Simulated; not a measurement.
# Rh3Ho2Sn3, r2SCAN: a self-consistent calculation at fixed positions

Program: an electronic-structure code (development build), plane waves with its own PAW datasets. The cell is a crystal's, with a point defect. It was generated, and needn't be a real material.

## Input

Lengths are in Å, energies in eV and positions fractional. Keys for the starting density, mixing and convergence are left out.

```yaml
crystal:
  lattice:
    - [7.379277, -0.015441, -0.039213]
    - [-3.703011, 6.456873, 0.000713]
    - [-0.020965, -0.011664, 3.973118]
  atoms:
    - { symbol: Rh, position: [0.311488, 0.688527, 0.00811] }
    - { symbol: Rh, position: [0.668751, 0.317275, 0.94003] }
    - { symbol: Ho, position: [0.399194, 0.378408, 0.503738] }
    - { symbol: Ho, position: [0.953836, 0.598613, 0.538063] }
    - { symbol: Rh, position: [0.018938, 0.0179, 0.535771] }
    - { symbol: Sn, position: [0.280727, 0.006361, 0.038658] }
    - { symbol: Sn, position: [0.720427, 0.726933, 0.958808] }
    - { symbol: Sn, position: [0.012088, 0.245513, 0.027873] }
kpoints:
  mp_grid: { grid: [3, 3, 5], shift: [0.5, 0.0, 0.5] }
magnetization:
  spin_polarized: false
scf:
  occupations: { method: fermi_dirac, width: 0.0736 }
  lower_state_search: standard
hamiltonian:
  pseudopotentials: { kind: paw }
  xc: r2scan
basis:
  ecutwfc: 500
```

## Result

- Free energy: -60020.2270 eV per cell, -7502.5284 eV per atom (its zero depends on the PAW datasets)
- Energy extrapolated to zero smearing: -60019.9571 eV per cell
- Valence electrons: 135
- k-points at the start of the run: 23
- Spin: not polarised

Electrons near each atom are the smooth valence density's integral over a sphere (radii in Å: Rh 1.40, Ho 1.40, Sn 1.40). The spheres may overlap, only waves up to 11 Å⁻¹ are summed, and the values aren't ionic charges.

| Atom | Electrons |
|---|---|
| Rh 1 | 16.17 |
| Rh 2 | 16.28 |
| Ho 3 | 18.99 |
| Ho 4 | 18.99 |
| Rh 5 | 16.42 |
| Sn 6 | 12.42 |
| Sn 7 | 12.30 |
| Sn 8 | 12.33 |

Long-wave Fourier components of the smooth valence density, as its integral over the cell times exp(-iG·r), in electrons:

| h k l | d, Å | Re | Im |
|---|---|---|---|
| 0 1 0 | 6.449 | -14.7 | -4.15 |
| 1 -1 0 | 6.417 | 13.8 | -18.3 |
| 1 0 0 | 6.393 | 12.3 | -9.25 |
| 0 0 1 | 3.973 | 10.2 | 9.61 |
| 1 -2 0 | 3.722 | 15.6 | 13.4 |
| 1 1 0 | 3.708 | 13.5 | -3.68 |
| 2 -1 0 | 3.689 | 7.85 | 2.08 |
| 1 0 -1 | 3.393 | -8.17 | 1.68 |
| 0 1 -1 | 3.392 | 10.1 | 8.04 |
| 1 -1 -1 | 3.387 | -30.1 | 11.8 |
| 0 1 1 | 3.374 | 8.28 | -1.07 |
| 1 -1 1 | 3.368 | -17.8 | 14.2 |
| 1 0 1 | 3.356 | -26.7 | 6.08 |
| 0 2 0 | 3.224 | -7.64 | -4.87 |

This state isn't known to be the ground state.
